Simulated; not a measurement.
# Cu4Fe2Si2S8, PBE: a self-consistent calculation at fixed positions

Program: an electronic-structure code (development build), plane waves with its own PAW datasets. The cell is a known structure type with other elements put in, at an estimated volume. It was generated, and needn't be a real material.

## Input

Lengths are in Å, energies in eV and positions fractional. Keys for the starting density, mixing and convergence are left out.

```yaml
crystal:
  lattice:
    - [7.376574, 0.0, 0.0]
    - [0.0, 6.347757, 0.0]
    - [0.0, 0.0, 6.089189]
  atoms:
    - { symbol: Cu, position: [0.24741, 0.17426, 0.33723] }
    - { symbol: Cu, position: [0.25259, 0.82574, 0.83723] }
    - { symbol: Cu, position: [0.75259, 0.17426, 0.33723] }
    - { symbol: Cu, position: [0.74741, 0.82574, 0.83723] }
    - { symbol: Fe, position: [0.0, 0.34747, 0.84124] }
    - { symbol: Fe, position: [0.5, 0.65253, 0.34124] }
    - { symbol: Si, position: [0.0, 0.6743, 0.3451] }
    - { symbol: Si, position: [0.5, 0.3257, 0.8451] }
    - { symbol: S, position: [0.0, 0.3611, 0.4632] }
    - { symbol: S, position: [0.5, 0.6389, 0.9632] }
    - { symbol: S, position: [0.0, 0.6784, 0.9961] }
    - { symbol: S, position: [0.5, 0.3216, 0.4961] }
    - { symbol: S, position: [0.26269, 0.1724, 0.9589] }
    - { symbol: S, position: [0.23731, 0.8276, 0.4589] }
    - { symbol: S, position: [0.73731, 0.1724, 0.9589] }
    - { symbol: S, position: [0.76269, 0.8276, 0.4589] }
kpoints:
  mp_grid: { grid: [3, 3, 3], shift: [0.5, 0.5, 0.0] }
magnetization:
  spin_polarized: false
scf:
  occupations: { method: fermi_dirac }
  lower_state_search: "off"
hamiltonian:
  pseudopotentials: { kind: paw }
  xc: pbe
basis:
  ecutwfc: 420
```

## Result

- Free energy: -43953.6618 eV per cell, -2747.1039 eV per atom (its zero depends on the PAW datasets)
- Energy extrapolated to zero smearing: -43953.3395 eV per cell
- Valence electrons: 164
- k-points at the start of the run: 8
- Spin: not polarised

Electrons near each atom are the smooth valence density's integral over a sphere (radii in Å: Cu 1.40, Fe 1.40, Si 1.40, S 1.32). The spheres may overlap, only waves up to 11 Å⁻¹ are summed, and the values aren't ionic charges.

| Atom | Electrons |
|---|---|
| Cu 1 | 18.72 |
| Cu 2 | 18.72 |
| Cu 3 | 18.72 |
| Cu 4 | 18.72 |
| Fe 5 | 15.65 |
| Fe 6 | 15.65 |
| Si 7 | 4.20 |
| Si 8 | 4.20 |
| S 9 | 5.59 |
| S 10 | 5.59 |
| S 11 | 5.60 |
| S 12 | 5.60 |
| S 13 | 5.57 |
| S 14 | 5.57 |
| S 15 | 5.57 |
| S 16 | 5.57 |

Long-wave Fourier components of the smooth valence density, as its integral over the cell times exp(-iG·r), in electrons:

| h k l | d, Å | Re | Im |
|---|---|---|---|
| 0 1 0 | 6.348 | 11.5 | 0.00 |
| 1 1 0 | 4.811 | 0.00 | -17.0 |
| 1 -1 0 | 4.811 | 0.00 | 17.0 |
| 1 0 1 | 4.696 | 10.7 | 16.3 |
| 1 0 -1 | 4.696 | 10.7 | -16.3 |
| 0 1 1 | 4.394 | -26.6 | 16.2 |
| 0 1 -1 | 4.394 | 26.6 | 16.2 |
| 1 1 1 | 3.775 | -6.51 | -10.6 |
| 1 1 -1 | 3.775 | -6.51 | 10.6 |
| 1 -1 1 | 3.775 | -6.51 | -10.6 |
| 1 -1 -1 | 3.775 | -6.51 | 10.6 |
| 2 0 0 | 3.688 | -34.5 | 0.00 |
| 2 1 0 | 3.189 | -53.5 | 0.00 |
| 2 -1 0 | 3.189 | -53.5 | 0.00 |

This state isn't known to be the ground state.
